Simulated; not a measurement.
# Ca2Tb2F12As, PBE: a self-consistent calculation at fixed positions

Program: an electronic-structure code (development build), plane waves with its own PAW datasets. The cell is a crystal's, with a point defect. It was generated, and needn't be a real material.

## Input

Lengths are in Å, energies in eV and positions fractional. Keys for the starting density, mixing and convergence are left out.

```yaml
crystal:
  lattice:
    - [5.444713, 0.035083, -0.286747]
    - [0.035083, 5.405487, -0.035235]
    - [-0.41957, -0.051556, 7.948869]
  atoms:
    - { symbol: Ca, position: [0.999917, 0.005214, 0.501351] }
    - { symbol: Ca, position: [0.995434, 0.991972, 0.004081] }
    - { symbol: Tb, position: [0.510609, 0.504893, 0.754123] }
    - { symbol: Tb, position: [0.494186, 0.51576, 0.239078] }
    - { symbol: F, position: [0.202543, 0.266132, 0.310149] }
    - { symbol: F, position: [0.751944, 0.199901, 0.81508] }
    - { symbol: F, position: [0.783302, 0.749398, 0.314661] }
    - { symbol: F, position: [0.263338, 0.786678, 0.816888] }
    - { symbol: F, position: [0.78528, 0.756279, 0.687485] }
    - { symbol: F, position: [0.265209, 0.796948, 0.188619] }
    - { symbol: F, position: [0.197574, 0.262577, 0.684253] }
    - { symbol: F, position: [0.740587, 0.211245, 0.179719] }
    - { symbol: F, position: [0.343923, 0.674442, 0.496796] }
    - { symbol: F, position: [0.317464, 0.346954, 0.996541] }
    - { symbol: F, position: [0.648398, 0.32088, 0.500141] }
    - { symbol: F, position: [0.672688, 0.65946, 0.001879] }
    - { symbol: As, position: [0.516016, 0.929779, 0.995525] }
kpoints:
  mp_grid: { grid: [4, 4, 3], shift: [0.5, 0.0, 0.0] }
magnetization:
  spin_polarized: false
scf:
  occupations: { method: fermi_dirac }
  lower_state_search: "off"
hamiltonian:
  pseudopotentials: { kind: paw }
  xc: pbe
basis:
  ecutwfc: 420
```

## Result

- Free energy: -38084.6736 eV per cell, -2240.2749 eV per atom (its zero depends on the PAW datasets)
- Energy extrapolated to zero smearing: -38083.7754 eV per cell
- Valence electrons: 157
- k-points at the start of the run: 24
- Spin: not polarised

Electrons near each atom are the smooth valence density's integral over a sphere (radii in Å: Ca 1.40, Tb 1.40, F 0.96, As 1.40). The spheres may overlap, only waves up to 11 Å⁻¹ are summed, and the values aren't ionic charges.

| Atom | Electrons |
|---|---|
| Ca 1 | 8.39 |
| Ca 2 | 8.57 |
| Tb 3 | 17.10 |
| Tb 4 | 17.22 |
| F 5 | 6.70 |
| F 6 | 6.73 |
| F 7 | 6.75 |
| F 8 | 6.74 |
| F 9 | 6.72 |
| F 10 | 6.79 |
| F 11 | 6.73 |
| F 12 | 6.71 |
| F 13 | 6.70 |
| F 14 | 6.72 |
| F 15 | 6.69 |
| F 16 | 6.89 |
| As 17 | 14.69 |

Long-wave Fourier components of the smooth valence density, as its integral over the cell times exp(-iG·r), in electrons:

| h k l | d, Å | Re | Im |
|---|---|---|---|
| 0 0 1 | 7.915 | 15.4 | 0.12 |
| 1 0 0 | 5.422 | -36.2 | 1.93 |
| 0 1 0 | 5.405 | -11.1 | 7.38 |
| 1 0 -1 | 4.710 | -12.9 | 1.15 |
| 0 1 -1 | 4.489 | 10.3 | 5.04 |
| 0 1 1 | 4.439 | 12.3 | 6.08 |
| 1 0 1 | 4.269 | -16.2 | 1.70 |
| 0 0 2 | 3.958 | -11.7 | -0.81 |
| 1 1 0 | 3.851 | 34.8 | -5.50 |
| 1 -1 0 | 3.805 | 36.1 | 11.3 |
| 1 1 -1 | 3.582 | -8.46 | -3.28 |
| 1 -1 -1 | 3.520 | -9.56 | 5.52 |
| 1 0 -2 | 3.370 | 11.0 | 0.57 |
| 1 1 1 | 3.355 | -8.42 | -3.68 |

This state isn't known to be the ground state.
